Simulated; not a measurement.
# HgCl2, a composed functional: a self-consistent calculation at fixed positions

Program: an electronic-structure code (development build), plane waves with its own PAW datasets. The cell is a crystal's, with a point defect. It was generated, and needn't be a real material.

## Input

Lengths are in Å, energies in eV and positions fractional. Keys for the starting density, mixing and convergence are left out.

```yaml
crystal:
  lattice:
    - [0.036625, 4.479095, -0.066546]
    - [4.405164, 0.036625, 0.008407]
    - [2.210653, 2.338921, -5.18155]
  atoms:
    - { symbol: Hg, position: [0.877564, 0.839037, 0.238417] }
    - { symbol: Cl, position: [0.306931, 0.308774, 0.345831] }
    - { symbol: Cl, position: [0.690881, 0.681594, 0.676905] }
kpoints:
  mp_grid: { grid: [3, 3, 2], shift: [0, 0, 0] }
magnetization:
  spin_polarized: false
scf:
  occupations: { method: fermi_dirac }
hamiltonian:
  pseudopotentials: { kind: paw }
  xc: { preset: r2scan0, exx: 0.4 }
basis:
  ecutwfc: 500
```

## Result

The hybrid ran on the mesh above. Its free energy and density were then corrected to a 5×5×4 mesh, by adding the change that an r2SCAN run showed between the two meshes.

- Free energy: -15990.2178 eV per cell, -5330.0726 eV per atom (its zero depends on the PAW datasets)
- Valence electrons: 34
- k-points at the start of the run: 10
- Spin: not polarised

Electrons near each atom are the smooth valence density's integral over a sphere (radii in Å: Hg 1.40, Cl 1.28). The spheres may overlap, only waves up to 11 Å⁻¹ are summed, and the values aren't ionic charges.

| Atom | Electrons |
|---|---|
| Hg 1 | 18.30 |
| Cl 2 | 6.13 |
| Cl 3 | 6.22 |

Long-wave Fourier components of the smooth valence density, as the integral over the cell of the density times exp(-iG·r), in electrons:

| h k l | d, Å | Re | Im |
|---|---|---|---|
| 0 0 1 | 5.151 | -4.68 | -16.1 |
| 1 0 1 | 4.153 | 5.08 | -9.71 |
| 1 0 0 | 4.061 | 7.23 | 10.4 |
| 0 1 0 | 4.056 | 4.10 | 12.5 |
| 0 1 1 | 4.044 | 7.41 | -6.79 |
| 1 1 1 | 3.166 | 19.7 | 3.38 |
| 1 -1 0 | 3.114 | 19.7 | -3.23 |
| 1 0 2 | 2.766 | -1.15 | -10.0 |
| 1 1 2 | 2.720 | 2.42 | -10.7 |
| 0 1 -1 | 2.714 | -3.46 | 7.27 |
| 0 1 2 | 2.703 | 1.18 | -11.1 |
| 1 -1 1 | 2.694 | -4.75 | -11.0 |
| 1 0 -1 | 2.685 | -1.63 | 9.08 |
| 1 1 0 | 2.675 | -6.54 | 11.0 |

This state isn't known to be the ground state.
